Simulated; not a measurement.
# Lu2Sr2Cu2Si6, a composed functional: a self-consistent calculation at fixed positions

Program: an electronic-structure code (development build), plane waves with its own PAW datasets. The cell is a known structure type with other elements put in, then strained and with its atoms displaced. It was generated, and needn't be a real material.

## Input

Lengths are in Å, energies in eV and positions fractional. Keys for the starting density, mixing and convergence are left out.

```yaml
crystal:
  lattice:
    - [3.692279, -0.071455, -0.101991]
    - [1.964441, -5.980917, -0.262671]
    - [0.261314, -0.327576, -9.74964]
  atoms:
    - { symbol: Lu, position: [0.97491, 0.02087, 0.00892] }
    - { symbol: Lu, position: [0.98879, 0.027614, 0.504686] }
    - { symbol: Sr, position: [0.771533, 0.478518, 0.751588] }
    - { symbol: Sr, position: [0.279876, 0.498367, 0.244075] }
    - { symbol: Cu, position: [0.474007, 0.047823, 0.736524] }
    - { symbol: Cu, position: [0.486217, 0.958752, 0.239807] }
    - { symbol: Si, position: [0.391641, 0.273563, 0.952671] }
    - { symbol: Si, position: [0.616671, 0.706285, 0.431518] }
    - { symbol: Si, position: [0.632523, 0.72936, 0.076567] }
    - { symbol: Si, position: [0.401388, 0.266297, 0.549922] }
    - { symbol: Si, position: [0.141196, 0.836555, 0.746078] }
    - { symbol: Si, position: [0.890546, 0.156083, 0.250935] }
kpoints:
  mp_grid: { grid: [5, 3, 2], shift: [0.5, 0.5, 0.0] }
magnetization:
  spin_polarized: false
scf:
  occupations: { method: fermi_dirac }
  lower_state_search: "off"
hamiltonian:
  pseudopotentials: { kind: paw }
  xc: { exchange: { b88: 0.41, rpbe: 0.59 }, correlation: lda }
basis:
  ecutwfc: 420
```

## Result

- Free energy: -54102.7378 eV per cell, -4508.5615 eV per atom (its zero depends on the PAW datasets)
- Energy extrapolated to zero smearing: -54102.6309 eV per cell
- Valence electrons: 132
- k-points at the start of the run: 16
- Spin: not polarised

Electrons near each atom are the smooth valence density's integral over a sphere (radii in Å: Lu 1.40, Sr 1.40, Cu 1.40, Si 1.40). The spheres may overlap, only waves up to 11 Å⁻¹ are summed, and the values aren't ionic charges.

| Atom | Electrons |
|---|---|
| Lu 1 | 23.57 |
| Lu 2 | 23.58 |
| Sr 3 | 8.31 |
| Sr 4 | 8.43 |
| Cu 5 | 19.18 |
| Cu 6 | 19.32 |
| Si 7 | 3.62 |
| Si 8 | 3.28 |
| Si 9 | 3.61 |
| Si 10 | 3.86 |
| Si 11 | 3.75 |
| Si 12 | 3.91 |

Long-wave Fourier components of the smooth valence density, as its integral over the cell times exp(-iG·r), in electrons:

| h k l | d, Å | Re | Im |
|---|---|---|---|
| 0 0 1 | 9.722 | -0.13 | -1.67 |
| 0 1 0 | 5.932 | 63.5 | -8.71 |
| 0 1 1 | 5.223 | 9.37 | 1.05 |
| 0 1 -1 | 4.918 | -10.0 | 2.15 |
| 0 0 2 | 4.861 | -3.32 | -9.45 |
| 0 1 2 | 3.891 | 16.9 | -13.3 |
| 0 1 -2 | 3.641 | 17.1 | 2.44 |
| 1 1 0 | 3.557 | 8.45 | -4.81 |
| 1 0 0 | 3.485 | 3.57 | 0.53 |
| 1 1 1 | 3.420 | 1.02 | 0.33 |
| 1 0 1 | 3.312 | -5.31 | 2.96 |
| 1 1 -1 | 3.267 | -0.57 | 3.99 |
| 1 0 -1 | 3.250 | 5.64 | 0.31 |
| 0 0 3 | 3.240 | 0.06 | -1.71 |

This state isn't known to be the ground state.
